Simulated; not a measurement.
# Rh4Tl4O4, r2SCAN with spin-orbit coupling: a self-consistent calculation at fixed positions

Program: an electronic-structure code (development build), plane waves with its own PAW datasets. The cell is a known structure type with other elements put in, at an estimated volume. It was generated, and needn't be a real material.

## Input

Lengths are in Å, energies in eV and positions fractional. Keys for the starting density, mixing and convergence are left out.

```yaml
crystal:
  lattice:
    - [0.0, 0.0, 5.393766]
    - [4.427213, -4.427213, 2.696883]
    - [4.427213, 4.427213, -2.696883]
  atoms:
    - { symbol: Rh, position: [0.1354, 0.0, 0.2708] }
    - { symbol: Rh, position: [0.1354, 0.7292, 0.0] }
    - { symbol: Rh, position: [0.8646, 0.0, 0.7292] }
    - { symbol: Rh, position: [0.8646, 0.2708, 0.0] }
    - { symbol: Tl, position: [0.1923, 0.3077, 0.6923] }
    - { symbol: Tl, position: [0.5, 0.3077, 0.3077] }
    - { symbol: Tl, position: [0.8077, 0.6923, 0.3077] }
    - { symbol: Tl, position: [0.5, 0.6923, 0.6923] }
    - { symbol: O, position: [0.0, 0.2697, 0.2697] }
    - { symbol: O, position: [0.2697, 0.7303, 0.2697] }
    - { symbol: O, position: [0.0, 0.7303, 0.7303] }
    - { symbol: O, position: [0.7303, 0.2697, 0.7303] }
kpoints:
  mp_grid: { grid: [4, 3, 3], shift: [0.0, 0.0, 0.0] }
magnetization:
  noncollinear: true
  spin_orbit: true
scf:
  occupations: { method: fermi_dirac, width: 0.1078 }
hamiltonian:
  pseudopotentials: { kind: paw_fr }
  xc: r2scan
basis:
  ecutwfc: 500
```

## Result

- Free energy: -73594.5294 eV per cell, -6132.8774 eV per atom (its zero depends on the PAW datasets)
- Energy extrapolated to zero smearing: -73594.3483 eV per cell
- Valence electrons: 144
- k-points at the start of the run: 14
- Spin: spinor wavefunctions, with every site's spin moment under 0.01 μB

Electrons near each atom are the smooth valence density's integral over a sphere (radii in Å: Rh 1.40, Tl 1.40, O 0.95). The spheres may overlap, only waves up to 11 Å⁻¹ are summed, and the values aren't ionic charges.

| Atom | Electrons |
|---|---|
| Rh 1 | 17.89 |
| Rh 2 | 17.89 |
| Rh 3 | 17.89 |
| Rh 4 | 17.89 |
| Tl 5 | 11.25 |
| Tl 6 | 11.25 |
| Tl 7 | 11.25 |
| Tl 8 | 11.25 |
| O 9 | 6.12 |
| O 10 | 6.12 |
| O 11 | 6.12 |
| O 12 | 6.12 |

Long-wave Fourier components of the smooth valence density, as its integral over the cell times exp(-iG·r), in electrons:

| h k l | d, Å | Re | Im |
|---|---|---|---|
| 0 0 1 | 6.261 | 8.02 | 0.00 |
| 0 1 0 | 6.261 | 8.02 | 0.00 |
| 1 0 0 | 4.606 | 33.0 | 0.00 |
| 1 0 -1 | 4.606 | 33.0 | 0.00 |
| 1 1 0 | 4.606 | 33.0 | 0.00 |
| 1 1 -1 | 4.606 | 33.0 | 0.00 |
| 0 1 1 | 4.427 | -1.90 | 0.00 |
| 0 1 -1 | 4.427 | -1.90 | 0.00 |
| 1 0 1 | 3.192 | 2.57 | 0.00 |
| 1 0 -2 | 3.192 | 2.58 | 0.00 |
| 1 1 1 | 3.192 | 2.58 | 0.00 |
| 1 1 -2 | 3.192 | 2.58 | 0.00 |
| 1 2 0 | 3.192 | 2.58 | 0.00 |
| 1 2 -1 | 3.192 | 2.58 | 0.00 |

A later search on this cell and these settings reached a lower state, so the state above isn't the ground state.
